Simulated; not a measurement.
# HgSb2O6, r2SCAN: a self-consistent calculation at fixed positions

Program: an electronic-structure code (development build), plane waves with its own PAW datasets. The cell is a known structure type with other elements put in, at an estimated volume. It was generated, and needn't be a real material.

## Input

Lengths are in Å, energies in eV and positions fractional. Keys for the starting density, mixing and convergence are left out.

```yaml
crystal:
  lattice:
    - [2.602078, 4.506927, 0.0]
    - [-2.602078, 4.506927, 0.0]
    - [0.0, 0.0, 5.279835]
  atoms:
    - { symbol: Hg, position: [0.0, 0.0, 0.0] }
    - { symbol: Sb, position: [0.33333, 0.33334, 0.5] }
    - { symbol: Sb, position: [0.66667, 0.66666, 0.5] }
    - { symbol: O, position: [0.377, 0.623, 0.2965] }
    - { symbol: O, position: [0.0, 0.377, 0.2965] }
    - { symbol: O, position: [0.623, 0.0, 0.2965] }
    - { symbol: O, position: [0.0, 0.623, 0.7035] }
    - { symbol: O, position: [0.623, 0.377, 0.7035] }
    - { symbol: O, position: [0.377, 0.0, 0.7035] }
kpoints:
  mp_grid: { grid: [4, 4, 4], shift: [0.0, 0.0, 0.0] }
magnetization:
  spin_polarized: false
scf:
  occupations: { method: fermi_dirac }
  lower_state_search: "off"
hamiltonian:
  pseudopotentials: { kind: paw }
  xc: r2scan
basis:
  ecutwfc: 500
```

## Result

- Free energy: -30233.0863 eV per cell, -3359.2318 eV per atom (its zero depends on the PAW datasets)
- Energy extrapolated to zero smearing: -30233.0863 eV per cell
- Valence electrons: 86
- k-points at the start of the run: 13
- Spin: not polarised

Electrons near each atom are the smooth valence density's integral over a sphere (radii in Å: Hg 1.40, Sb 1.40, O 0.95). The spheres may overlap, only waves up to 11 Å⁻¹ are summed, and the values aren't ionic charges.

| Atom | Electrons |
|---|---|
| Hg 1 | 18.18 |
| Sb 2 | 14.21 |
| Sb 3 | 14.21 |
| O 4 | 5.81 |
| O 5 | 5.81 |
| O 6 | 5.81 |
| O 7 | 5.81 |
| O 8 | 5.81 |
| O 9 | 5.81 |

Long-wave Fourier components of the smooth valence density, as its integral over the cell times exp(-iG·r), in electrons:

| h k l | d, Å | Re | Im |
|---|---|---|---|
| 0 0 1 | 5.280 | -16.7 | 0.00 |
| 0 1 0 | 4.507 | 0.04 | 0.00 |
| 1 0 0 | 4.507 | 0.04 | 0.00 |
| 1 1 0 | 4.507 | 0.04 | 0.00 |
| 0 1 1 | 3.428 | 24.4 | 0.00 |
| 0 1 -1 | 3.428 | 24.4 | 0.00 |
| 1 0 1 | 3.428 | 24.4 | 0.00 |
| 1 0 -1 | 3.428 | 24.4 | 0.00 |
| 1 1 1 | 3.428 | 24.4 | 0.00 |
| 1 1 -1 | 3.428 | 24.4 | 0.00 |
| 0 0 2 | 2.640 | 6.48 | 0.00 |
| 1 2 0 | 2.602 | 15.0 | 0.00 |
| 1 -1 0 | 2.602 | 15.0 | 0.00 |
| 2 1 0 | 2.602 | 15.0 | 0.00 |

This state isn't known to be the ground state.
